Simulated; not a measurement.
# MgO, PBE: a self-consistent calculation at fixed positions

Program: an electronic-structure code (development build), plane waves with its own PAW datasets. The cell matches entry 9006754 of the Crystallography Open Database, at 1.044 times its volume per atom.

## Input

Lengths are in Å, energies in eV and positions fractional. Keys for the starting density, mixing and convergence are left out.

```yaml
crystal:
  lattice:
    - [0.0, 2.15503716, 2.15503716]
    - [2.15503716, 0.0, 2.15503716]
    - [2.15503716, 2.15503716, 0.0]
  atoms:
    - { symbol: Mg, position: [0.0, 0.0, 0.0] }
    - { symbol: O, position: [0.5, 0.5, 0.5] }
kpoints:
  mp_grid: { grid: [7, 7, 7], shift: [0.0, 0.0, 0.0] }
magnetization:
  spin_polarized: false
scf:
  occupations: { method: fermi_dirac }
  lower_state_search: "off"
hamiltonian:
  pseudopotentials: { kind: paw }
  xc: pbe
basis:
  ecutwfc: 420
```

## Result

- Free energy: -2494.1255 eV per cell, -1247.0628 eV per atom (its zero depends on the PAW datasets)
- Energy extrapolated to zero smearing: -2494.1255 eV per cell
- Valence electrons: 16
- k-points at the start of the run: 20
- Spin: not polarised

Electrons near each atom are the smooth valence density's integral over a sphere (radii in Å: Mg 1.40, O 0.95). The spheres may overlap, only waves up to 11 Å⁻¹ are summed, and the values aren't ionic charges.

| Atom | Electrons |
|---|---|
| Mg 1 | 9.50 |
| O 2 | 5.76 |

Long-wave Fourier components of the smooth valence density, as its integral over the cell times exp(-iG·r), in electrons:

| h k l | d, Å | Re | Im |
|---|---|---|---|
| 0 0 1 | 2.488 | 2.57 | 0.00 |
| 0 1 0 | 2.488 | 2.57 | 0.00 |
| 1 0 0 | 2.488 | 2.57 | 0.00 |
| 1 1 1 | 2.488 | 2.57 | 0.00 |
| 0 1 1 | 2.155 | 9.41 | 0.00 |
| 1 0 1 | 2.155 | 9.41 | 0.00 |
| 1 1 0 | 2.155 | 9.41 | 0.00 |
| 1 2 1 | 1.524 | 6.47 | 0.00 |
| 2 1 1 | 1.524 | 6.47 | 0.00 |
| 0 1 -1 | 1.524 | 6.47 | 0.00 |
| 1 0 -1 | 1.524 | 6.47 | 0.00 |
| 1 1 2 | 1.524 | 6.47 | 0.00 |
| 1 -1 0 | 1.524 | 6.47 | 0.00 |
| 0 1 2 | 1.300 | 2.65 | 0.00 |

This state isn't known to be the ground state.
